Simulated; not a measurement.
# NiCl2, a composed functional: a self-consistent calculation at fixed positions

Program: an electronic-structure code (development build), plane waves with its own PAW datasets. The cell matches entry 5910127 of the Crystallography Open Database, at 0.975 times its volume per atom.

## Input

Lengths are in Å, energies in eV and positions fractional. Keys for the starting density, mixing and convergence are left out.

```yaml
crystal:
  lattice:
    - [0.014041, -1.830952, 2.970349]
    - [1.001536, -1.532811, -2.970349]
    - [5.076914, 1.532811, 2.970349]
  atoms:
    - { symbol: Ni, position: [0.0, 0.0, 0.0], spin: 2.0 }
    - { symbol: Cl, position: [0.75, 0.25, 0.75] }
    - { symbol: Cl, position: [0.25, 0.75, 0.25] }
kpoints:
  mp_grid: { grid: [4, 4, 2], shift: [0, 0, 0] }
magnetization:
  spin_polarized: true
scf:
  occupations: { method: fermi_dirac }
hamiltonian:
  pseudopotentials: { kind: paw }
  xc: { preset: r2scan0, exx: 0.133 }
basis:
  ecutwfc: 500
```

## Result

The hybrid ran on the mesh above. Its free energy and density were then corrected to a 6×6×3 mesh, by adding the change that an r2SCAN run showed between the two meshes.

- Free energy: -8014.3413 eV per cell, -2671.4471 eV per atom (its zero depends on the PAW datasets)
- Valence electrons: 32
- k-points at the start of the run: 14
- Spin: collinear
- Total spin moment of the cell: about 2.0 μB

Electrons near each atom are the smooth valence density's integral over a sphere (radii in Å: Ni 1.38, Cl 1.28). The spheres may overlap, only waves up to 11 Å⁻¹ are summed, and the values aren't ionic charges. The spin moments are the program's own, from other spheres that don't overlap.

| Atom | Electrons | Spin moment, μB |
|---|---|---|
| Ni 1 | 17.03 | 1.70 |
| Cl 2 | 6.25 | 0.13 |
| Cl 3 | 6.25 | 0.13 |

Long-wave Fourier components of the smooth valence density, as the integral over the cell of the density times exp(-iG·r), in electrons:

| h k l | d, Å | Re | Im |
|---|---|---|---|
| 0 0 1 | 5.733 | 16.3 | 0.00 |
| 0 1 0 | 2.989 | 13.4 | 0.00 |
| 1 0 0 | 2.989 | 13.4 | 0.00 |
| 1 -1 1 | 2.970 | 13.3 | 0.00 |
| 0 0 2 | 2.867 | 6.63 | 0.00 |
| 1 0 1 | 2.864 | 6.59 | 0.00 |
| 0 1 -1 | 2.864 | 6.59 | 0.00 |
| 1 -1 0 | 2.844 | 6.62 | 0.00 |
| 0 1 1 | 2.479 | 17.2 | 0.00 |
| 1 0 -1 | 2.479 | 17.2 | 0.00 |
| 1 -1 2 | 2.470 | 17.1 | 0.00 |
| 0 1 -2 | 2.277 | 11.4 | 0.00 |
| 1 0 2 | 2.277 | 11.4 | 0.00 |
| 1 -1 -1 | 2.265 | 11.4 | 0.00 |

This state isn't known to be the ground state. The atoms' spin moments are those before the correction to the finer mesh.
